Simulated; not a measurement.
# YAs2Ni2, r2SCAN: a self-consistent calculation at fixed positions

Program: an electronic-structure code (development build), plane waves with its own PAW datasets. The cell is a known structure type with other elements put in, then strained and with its atoms displaced. It was generated, and needn't be a real material.

## Input

Lengths are in Å, energies in eV and positions fractional. Keys for the starting density, mixing and convergence are left out.

```yaml
crystal:
  lattice:
    - [-0.060412, 4.17084, -0.027038]
    - [4.193628, -0.060412, -0.006602]
    - [2.074394, 2.087101, -4.852092]
  atoms:
    - { symbol: "Y", position: [0.000129, 0.998786, 0.003514] }
    - { symbol: As, position: [0.392977, 0.338302, 0.245366] }
    - { symbol: As, position: [0.656926, 0.637967, 0.740566] }
    - { symbol: Ni, position: [0.773868, 0.28119, 0.501083] }
    - { symbol: Ni, position: [0.286478, 0.789493, 0.470333] }
kpoints:
  mp_grid: { grid: [5, 5, 4], shift: [0.0, 0.0, 0.5] }
magnetization:
  spin_polarized: false
scf:
  occupations: { method: methfessel_paxton, width: 0.2939 }
  lower_state_search: "off"
hamiltonian:
  pseudopotentials: { kind: paw }
  xc: r2scan
basis:
  ecutwfc: 500
```

## Result

- Free energy: -25283.0360 eV per cell, -5056.6072 eV per atom (its zero depends on the PAW datasets)
- Energy extrapolated to zero smearing: -25283.0402 eV per cell
- Valence electrons: 77
- k-points at the start of the run: 50
- Spin: not polarised

Electrons near each atom are the smooth valence density's integral over a sphere (radii in Å: Y 1.40, As 1.40, Ni 1.38). The spheres may overlap, only waves up to 11 Å⁻¹ are summed, and the values aren't ionic charges.

| Atom | Electrons |
|---|---|
| Y 1 | 8.79 |
| As 2 | 14.54 |
| As 3 | 14.40 |
| Ni 4 | 17.83 |
| Ni 5 | 17.96 |

Long-wave Fourier components of the smooth valence density, as its integral over the cell times exp(-iG·r), in electrons:

| h k l | d, Å | Re | Im |
|---|---|---|---|
| 0 0 1 | 4.835 | -24.4 | -3.08 |
| 0 1 1 | 3.851 | -9.57 | -2.57 |
| 1 0 1 | 3.847 | -11.8 | 1.92 |
| 0 1 0 | 3.841 | -6.12 | -1.12 |
| 1 0 0 | 3.810 | -9.94 | 2.67 |
| 1 -1 0 | 3.000 | -2.74 | -5.56 |
| 1 1 1 | 2.914 | -1.24 | 7.79 |
| 1 0 2 | 2.567 | 20.6 | -1.09 |
| 0 1 2 | 2.560 | 10.9 | 1.79 |
| 1 -1 1 | 2.557 | 26.8 | 3.40 |
| 0 1 -1 | 2.551 | 15.9 | 1.52 |
| 1 -1 -1 | 2.541 | 30.7 | -1.80 |
| 1 0 -1 | 2.534 | 20.5 | -3.49 |
| 1 1 2 | 2.509 | 31.0 | -5.83 |

This state isn't known to be the ground state.
